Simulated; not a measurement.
# W2Cu2Ba4O12, PBE +U: a self-consistent calculation at fixed positions

Program: an electronic-structure code (development build), plane waves with its own PAW datasets. The cell is a known structure type with other elements put in, at an estimated volume. It was generated, and needn't be a real material.

## Input

Lengths are in Å, energies in eV and positions fractional. Keys for the starting density, mixing and convergence are left out.

```yaml
crystal:
  lattice:
    - [-2.90394407, 2.90394407, 4.10003619]
    - [5.80788815, -5.80788815, 8.20007238]
    - [2.90394407, 2.90394407, -4.10003619]
  atoms:
    - { symbol: W, position: [0.0, 0.0, 0.0] }
    - { symbol: W, position: [0.0, 0.5, 0.0] }
    - { symbol: Cu, position: [0.5, 0.25, 0.0] }
    - { symbol: Cu, position: [0.5, 0.75, 0.0] }
    - { symbol: Ba, position: [0.75, 0.125, 0.5] }
    - { symbol: Ba, position: [0.75, 0.625, 0.5] }
    - { symbol: Ba, position: [0.25, 0.375, 0.5] }
    - { symbol: Ba, position: [0.25, 0.875, 0.5] }
    - { symbol: O, position: [0.24, 0.119, 0.478] }
    - { symbol: O, position: [0.24, 0.619, 0.478] }
    - { symbol: O, position: [0.238, 0.38, 0.998] }
    - { symbol: O, position: [0.238, 0.88, 0.998] }
    - { symbol: O, position: [0.76, 0.381, 0.522] }
    - { symbol: O, position: [0.76, 0.881, 0.522] }
    - { symbol: O, position: [0.762, 0.12, 0.002] }
    - { symbol: O, position: [0.762, 0.62, 0.002] }
    - { symbol: O, position: [0.236, 0.118, 0.0] }
    - { symbol: O, position: [0.236, 0.618, 0.0] }
    - { symbol: O, position: [0.764, 0.382, 0.0] }
    - { symbol: O, position: [0.764, 0.882, 0.0] }
kpoints:
  mp_grid: { grid: [4, 2, 5], shift: [0.5, 0.5, 0.0] }
magnetization:
  spin_polarized: true
scf:
  occupations: { method: fermi_dirac, width: 0.026 }
hamiltonian:
  pseudopotentials: { kind: paw }
  xc: pbe
  hubbard:
    projectors: all-electron-ortho-atomic
    sites: [{ species: W, l: d, u_eff: 2.35 }]
basis:
  ecutwfc: 420
```

## Result

- Free energy: -64636.6908 eV per cell, -3231.8345 eV per atom (its zero depends on the PAW datasets)
- Energy extrapolated to zero smearing: -64636.6871 eV per cell
- Valence electrons: 178
- k-points at the start of the run: 20
- Spin: collinear
- Total spin moment of the cell: about 2.0 μB

Electrons near each atom are the smooth valence density's integral over a sphere (radii in Å: W 1.40, Cu 1.40, Ba 1.40, O 0.95). The spheres may overlap, only waves up to 11 Å⁻¹ are summed, and the values aren't ionic charges. The spin moments are the program's own, from other spheres that don't overlap.

| Atom | Electrons | Spin moment, μB |
|---|---|---|
| W 1 | 13.21 | 0.00 |
| W 2 | 13.21 | 0.00 |
| Cu 3 | 18.42 | 0.62 |
| Cu 4 | 18.42 | 0.62 |
| Ba 5 | 7.37 | 0.00 |
| Ba 6 | 7.37 | 0.00 |
| Ba 7 | 7.37 | 0.00 |
| Ba 8 | 7.37 | 0.00 |
| O 9 | 5.69 | 0.06 |
| O 10 | 5.69 | 0.06 |
| O 11 | 5.69 | 0.07 |
| O 12 | 5.69 | 0.07 |
| O 13 | 5.69 | 0.06 |
| O 14 | 5.69 | 0.06 |
| O 15 | 5.69 | 0.07 |
| O 16 | 5.69 | 0.07 |
| O 17 | 5.70 | 0.06 |
| O 18 | 5.70 | 0.06 |
| O 19 | 5.70 | 0.06 |
| O 20 | 5.70 | 0.06 |

Long-wave Fourier components of the smooth valence density, as its integral over the cell times exp(-iG·r), in electrons:

| h k l | d, Å | Re | Im |
|---|---|---|---|
| 0 2 0 | 4.739 | -8.09 | 0.00 |
| 0 2 -1 | 4.739 | -8.09 | 0.00 |
| 1 0 -1 | 4.739 | -8.09 | 0.00 |
| 1 0 0 | 4.739 | -8.09 | 0.00 |
| 1 -2 0 | 4.107 | 50.4 | 0.00 |
| 0 0 1 | 4.107 | 50.4 | 0.00 |
| 1 2 -1 | 4.100 | 50.6 | 0.00 |
| 1 -2 -1 | 2.904 | 37.7 | 0.00 |
| 1 -2 1 | 2.904 | 37.7 | 0.00 |
| 0 4 -1 | 2.902 | 37.8 | 0.00 |
| 1 2 0 | 2.902 | 37.7 | 0.00 |
| 1 2 -2 | 2.902 | 37.7 | 0.00 |
| 2 0 -1 | 2.902 | 37.8 | 0.00 |
| 1 -4 0 | 2.476 | -15.5 | 0.00 |

This state isn't known to be the ground state.
